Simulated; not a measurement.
# F6SrRb2Bi, r2SCAN: a self-consistent calculation at fixed positions

Program: an electronic-structure code (development build), plane waves with its own PAW datasets. The cell is a known structure type with other elements put in, then strained and with its atoms displaced. It was generated, and needn't be a real material.

## Input

Lengths are in Å, energies in eV and positions fractional. Keys for the starting density, mixing and convergence are left out.

```yaml
crystal:
  lattice:
    - [0.00516, 4.729636, 4.729473]
    - [4.839834, -0.043361, 4.777994]
    - [4.770064, 4.708387, 0.02641]
  atoms:
    - { symbol: F, position: [0.771382, 0.23102, 0.232266] }
    - { symbol: F, position: [0.241274, 0.766615, 0.234992] }
    - { symbol: F, position: [0.241601, 0.76222, 0.759684] }
    - { symbol: F, position: [0.7588, 0.243476, 0.764303] }
    - { symbol: F, position: [0.233533, 0.238753, 0.76939] }
    - { symbol: F, position: [0.771836, 0.762916, 0.22894] }
    - { symbol: Sr, position: [0.493414, 0.481192, 0.49834] }
    - { symbol: Rb, position: [0.24401, 0.24502, 0.263133] }
    - { symbol: Rb, position: [0.764757, 0.739738, 0.746883] }
    - { symbol: Bi, position: [0.997293, 0.008445, 0.000237] }
kpoints:
  mp_grid: { grid: [4, 3, 4], shift: [0.5, 0.0, 0.5] }
magnetization:
  spin_polarized: false
scf:
  occupations: { method: fermi_dirac }
  lower_state_search: "off"
hamiltonian:
  pseudopotentials: { kind: paw }
  xc: r2scan
basis:
  ecutwfc: 500
```

## Result

- Free energy: -27391.0244 eV per cell, -2739.1024 eV per atom (its zero depends on the PAW datasets)
- Energy extrapolated to zero smearing: -27390.9839 eV per cell
- Valence electrons: 85
- k-points at the start of the run: 24
- Spin: not polarised

Electrons near each atom are the smooth valence density's integral over a sphere (radii in Å: F 0.96, Sr 1.40, Rb 1.40, Bi 1.40). The spheres may overlap, only waves up to 11 Å⁻¹ are summed, and the values aren't ionic charges.

| Atom | Electrons |
|---|---|
| F 1 | 6.73 |
| F 2 | 6.72 |
| F 3 | 6.70 |
| F 4 | 6.72 |
| F 5 | 6.74 |
| F 6 | 6.71 |
| Sr 7 | 8.00 |
| Rb 8 | 7.44 |
| Rb 9 | 7.44 |
| Bi 10 | 12.69 |

Long-wave Fourier components of the smooth valence density, as its integral over the cell times exp(-iG·r), in electrons:

| h k l | d, Å | Re | Im |
|---|---|---|---|
| 0 1 0 | 5.559 | 7.46 | -1.45 |
| 1 1 1 | 5.492 | 7.60 | -1.65 |
| 1 0 0 | 5.485 | 8.79 | -0.23 |
| 0 0 1 | 5.452 | 7.69 | -0.01 |
| 0 1 1 | 4.802 | 18.5 | -0.89 |
| 1 0 1 | 4.740 | 18.4 | 0.88 |
| 1 1 0 | 4.740 | 18.5 | 0.05 |
| 1 2 1 | 3.400 | 12.0 | 0.31 |
| 1 -1 0 | 3.396 | 12.1 | -0.32 |
| 0 1 -1 | 3.359 | 12.0 | 1.34 |
| 1 1 2 | 3.351 | 11.8 | 0.04 |
| 1 0 -1 | 3.347 | 12.1 | 1.33 |
| 2 1 1 | 3.344 | 11.8 | 0.88 |
| 0 2 1 | 2.913 | 1.71 | -2.12 |

This state isn't known to be the ground state.
